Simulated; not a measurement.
# Pd3Tm, PBE +U: a self-consistent calculation at fixed positions

Program: an electronic-structure code (development build), plane waves with its own PAW datasets. The cell matches entry 1537931 of the Crystallography Open Database, at 1.014 times its volume per atom.

## Input

Lengths are in Å, energies in eV and positions fractional. Keys for the starting density, mixing and convergence are left out.

```yaml
crystal:
  lattice:
    - [4.06321415, 0.0, 0.0]
    - [0.0, 4.06321415, 0.0]
    - [0.0, 0.0, 4.06321415]
  atoms:
    - { symbol: Pd, position: [0.0, 0.5, 0.5], spin: 1.0 }
    - { symbol: Pd, position: [0.5, 0.0, 0.5], spin: 1.0 }
    - { symbol: Pd, position: [0.5, 0.5, 0.0], spin: 1.0 }
    - { symbol: Tm, position: [0.0, 0.0, 0.0], spin: 2.0 }
kpoints:
  mp_grid: { grid: [5, 5, 5], shift: [0.0, 0.0, 0.0] }
magnetization:
  spin_polarized: true
scf:
  occupations: { method: fermi_dirac }
hamiltonian:
  pseudopotentials: { kind: paw }
  xc: pbe
  hubbard:
    projectors: all-electron-ortho-atomic
    sites:
      - { species: Pd, l: d, u_eff: 2.34 }
      - { species: Tm, l: f, u_eff: 7.37 }
basis:
  ecutwfc: 420
```

## Result

- Free energy: -33830.4446 eV per cell, -8457.6111 eV per atom (its zero depends on the PAW datasets)
- Energy extrapolated to zero smearing: -33830.4127 eV per cell
- Valence electrons: 77
- k-points at the start of the run: 63 (the crystal's symmetry wasn't imposed)
- Spin: collinear
- Total spin moment of the cell: about 2.0 μB

Electrons near each atom are the smooth valence density's integral over a sphere (radii in Å: Pd 1.40, Tm 1.40). The spheres may overlap, only waves up to 11 Å⁻¹ are summed, and the values aren't ionic charges. The spin moments are the program's own, from other spheres that don't overlap.

| Atom | Electrons | Spin moment, μB |
|---|---|---|
| Pd 1 | 17.38 | 0.00 |
| Pd 2 | 17.38 | 0.00 |
| Pd 3 | 17.38 | 0.00 |
| Tm 4 | 20.86 | 2.01 |

Long-wave Fourier components of the smooth valence density, as its integral over the cell times exp(-iG·r), in electrons:

| h k l | d, Å | Re | Im |
|---|---|---|---|
| 0 0 1 | 4.063 | 3.91 | 0.00 |
| 0 1 0 | 4.063 | 3.91 | 0.00 |
| 1 0 0 | 4.063 | 3.91 | 0.00 |
| 0 1 1 | 2.873 | 3.86 | 0.00 |
| 0 1 -1 | 2.873 | 3.87 | 0.00 |
| 1 0 1 | 2.873 | 3.87 | 0.00 |
| 1 0 -1 | 2.873 | 3.86 | 0.00 |
| 1 1 0 | 2.873 | 3.87 | 0.00 |
| 1 -1 0 | 2.873 | 3.86 | 0.00 |
| 1 1 1 | 2.346 | 40.7 | 0.00 |
| 1 1 -1 | 2.346 | 40.7 | 0.00 |
| 1 -1 1 | 2.346 | 40.7 | 0.00 |
| 1 -1 -1 | 2.346 | 40.6 | 0.00 |
| 0 0 2 | 2.032 | 34.4 | 0.00 |

This state isn't known to be the ground state. An open f shell has many self-consistent states, and a run often ends in a higher one.
